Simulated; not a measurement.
# Cs2F6Co, PBE: a self-consistent calculation at fixed positions

Program: an electronic-structure code (development build), plane waves with its own PAW datasets. The cell is strained, with displaced atoms. It was generated, and needn't be a real material.

## Input

Lengths are in Å, energies in eV and positions fractional. Keys for the starting density, mixing and convergence are left out.

```yaml
crystal:
  lattice:
    - [0.067976, 4.439837, 4.424513]
    - [4.492382, -0.00637, 4.498859]
    - [4.4674, 4.489201, 0.018612]
  atoms:
    - { symbol: Cs, position: [0.239699, 0.25384, 0.245428] }
    - { symbol: Cs, position: [0.743413, 0.780934, 0.715355] }
    - { symbol: F, position: [0.765133, 0.136559, 0.233689] }
    - { symbol: F, position: [0.185788, 0.799534, 0.23138] }
    - { symbol: F, position: [0.197278, 0.823233, 0.804316] }
    - { symbol: F, position: [0.815328, 0.192881, 0.801432] }
    - { symbol: F, position: [0.212014, 0.174006, 0.824509] }
    - { symbol: F, position: [0.784991, 0.785554, 0.228257] }
    - { symbol: Co, position: [0.988638, 0.009621, 0.98655] }
kpoints:
  mp_grid: { grid: [4, 4, 4], shift: [0.5, 0.0, 0.5] }
magnetization:
  spin_polarized: false
scf:
  occupations: { method: fermi_dirac, width: 0.1003 }
  lower_state_search: "off"
hamiltonian:
  pseudopotentials: { kind: paw }
  xc: pbe
basis:
  ecutwfc: 420
```

## Result

- Free energy: -21320.1959 eV per cell, -2368.9107 eV per atom (its zero depends on the PAW datasets)
- Energy extrapolated to zero smearing: -21320.0645 eV per cell
- Valence electrons: 77
- k-points at the start of the run: 32
- Spin: not polarised

Electrons near each atom are the smooth valence density's integral over a sphere (radii in Å: Cs 1.40, F 0.96, Co 1.39). The spheres may overlap, only waves up to 11 Å⁻¹ are summed, and the values aren't ionic charges.

| Atom | Electrons |
|---|---|
| Cs 1 | 6.67 |
| Cs 2 | 6.70 |
| F 3 | 6.76 |
| F 4 | 6.65 |
| F 5 | 6.79 |
| F 6 | 6.82 |
| F 7 | 6.72 |
| F 8 | 6.66 |
| Co 9 | 19.96 |

Long-wave Fourier components of the smooth valence density, as the integral over the cell of the density times exp(-iG·r), in electrons:

| h k l | d, Å | Re | Im |
|---|---|---|---|
| 0 1 0 | 5.185 | 31.7 | 0.73 |
| 1 1 1 | 5.175 | 29.2 | 1.80 |
| 0 0 1 | 5.146 | 23.1 | -0.35 |
| 1 0 0 | 5.071 | 25.6 | 1.35 |
| 1 0 1 | 4.467 | 18.6 | -0.52 |
| 1 1 0 | 4.451 | 17.3 | 2.40 |
| 0 1 1 | 4.445 | 20.2 | -1.35 |
| 1 2 1 | 3.179 | 17.3 | -2.48 |
| 0 1 -1 | 3.173 | 11.0 | -4.57 |
| 1 1 2 | 3.167 | 12.6 | 3.09 |
| 1 -1 0 | 3.135 | 13.8 | 1.68 |
| 2 1 1 | 3.134 | 10.5 | 6.28 |
| 1 0 -1 | 3.113 | 10.5 | -3.57 |
| 1 2 0 | 2.707 | 13.3 | 0.54 |

This state isn't known to be the ground state. Spin polarisation was switched off, and a magnetic state may lie much lower.
